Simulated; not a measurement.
# Ba4Si4N8, r2SCAN: a self-consistent calculation at fixed positions

Program: an electronic-structure code (development build), plane waves with its own PAW datasets. The cell is strained, with displaced atoms. It was generated, and needn't be a real material.

## Input

Lengths are in Å, energies in eV and positions fractional. Keys for the starting density, mixing and convergence are left out.

```yaml
crystal:
  lattice:
    - [5.857691, 0.120677, 0.020113]
    - [2.80654, -5.659771, 0.162173]
    - [-0.02722, 0.203128, -7.667425]
  atoms:
    - { symbol: Ba, position: [0.320279, 0.356328, 0.923168] }
    - { symbol: Ba, position: [0.163237, 0.706724, 0.42172] }
    - { symbol: Ba, position: [0.692273, 0.669786, 0.068829] }
    - { symbol: Ba, position: [0.783379, 0.348187, 0.574075] }
    - { symbol: Si, position: [0.050124, 0.902318, 0.85683] }
    - { symbol: Si, position: [0.474625, 0.098561, 0.375528] }
    - { symbol: Si, position: [0.954275, 0.095034, 0.160716] }
    - { symbol: Si, position: [0.579507, 0.880335, 0.652979] }
    - { symbol: "N", position: [0.413746, 0.212631, 0.570955] }
    - { symbol: "N", position: [0.101864, 0.795585, 0.073028] }
    - { symbol: "N", position: [0.600574, 0.826133, 0.420129] }
    - { symbol: "N", position: [0.932415, 0.201095, 0.90919] }
    - { symbol: "N", position: [0.34641, 0.797668, 0.76412] }
    - { symbol: "N", position: [0.118346, 0.183953, 0.250638] }
    - { symbol: "N", position: [0.642787, 0.217528, 0.252356] }
    - { symbol: "N", position: [0.843669, 0.826539, 0.736309] }
kpoints:
  mp_grid: { grid: [4, 3, 3], shift: [0.5, 0.5, 0.0] }
magnetization:
  spin_polarized: false
scf:
  occupations: { method: fermi_dirac }
  lower_state_search: "off"
hamiltonian:
  pseudopotentials: { kind: paw }
  xc: r2scan
basis:
  ecutwfc: 500
```

## Result

- Free energy: -29509.3285 eV per cell, -1844.3330 eV per atom (its zero depends on the PAW datasets)
- Energy extrapolated to zero smearing: -29509.3285 eV per cell
- Valence electrons: 96
- k-points at the start of the run: 18
- Spin: not polarised

Electrons near each atom are the smooth valence density's integral over a sphere (radii in Å: Ba 1.40, Si 1.40, N 1.02). The spheres may overlap, only waves up to 11 Å⁻¹ are summed, and the values aren't ionic charges.

| Atom | Electrons |
|---|---|
| Ba 1 | 7.38 |
| Ba 2 | 7.38 |
| Ba 3 | 7.38 |
| Ba 4 | 7.42 |
| Si 5 | 5.73 |
| Si 6 | 5.89 |
| Si 7 | 5.99 |
| Si 8 | 5.30 |
| N 9 | 5.14 |
| N 10 | 5.10 |
| N 11 | 5.24 |
| N 12 | 5.00 |
| N 13 | 5.04 |
| N 14 | 5.18 |
| N 15 | 5.05 |
| N 16 | 5.27 |

Long-wave Fourier components of the smooth valence density, as the integral over the cell of the density times exp(-iG·r), in electrons:

| h k l | d, Å | Re | Im |
|---|---|---|---|
| 0 0 1 | 7.659 | -0.52 | 0.51 |
| 0 1 0 | 5.710 | 7.06 | 1.16 |
| 1 0 0 | 5.301 | 0.47 | 1.75 |
| 1 1 0 | 5.122 | 3.40 | 1.33 |
| 0 1 -1 | 4.699 | 1.25 | 2.07 |
| 0 1 1 | 4.465 | -5.35 | -0.23 |
| 1 0 1 | 4.394 | 10.0 | -3.88 |
| 1 0 -1 | 4.325 | 9.43 | -1.30 |
| 1 1 -1 | 4.321 | 5.38 | -1.49 |
| 1 1 1 | 4.197 | 3.66 | -2.17 |
| 0 0 2 | 3.830 | 2.66 | 1.59 |
| 0 1 -2 | 3.262 | -8.20 | -0.51 |
| 1 -1 0 | 3.255 | 0.87 | -1.12 |
| 1 2 0 | 3.131 | -1.54 | -1.37 |

This state isn't known to be the ground state.
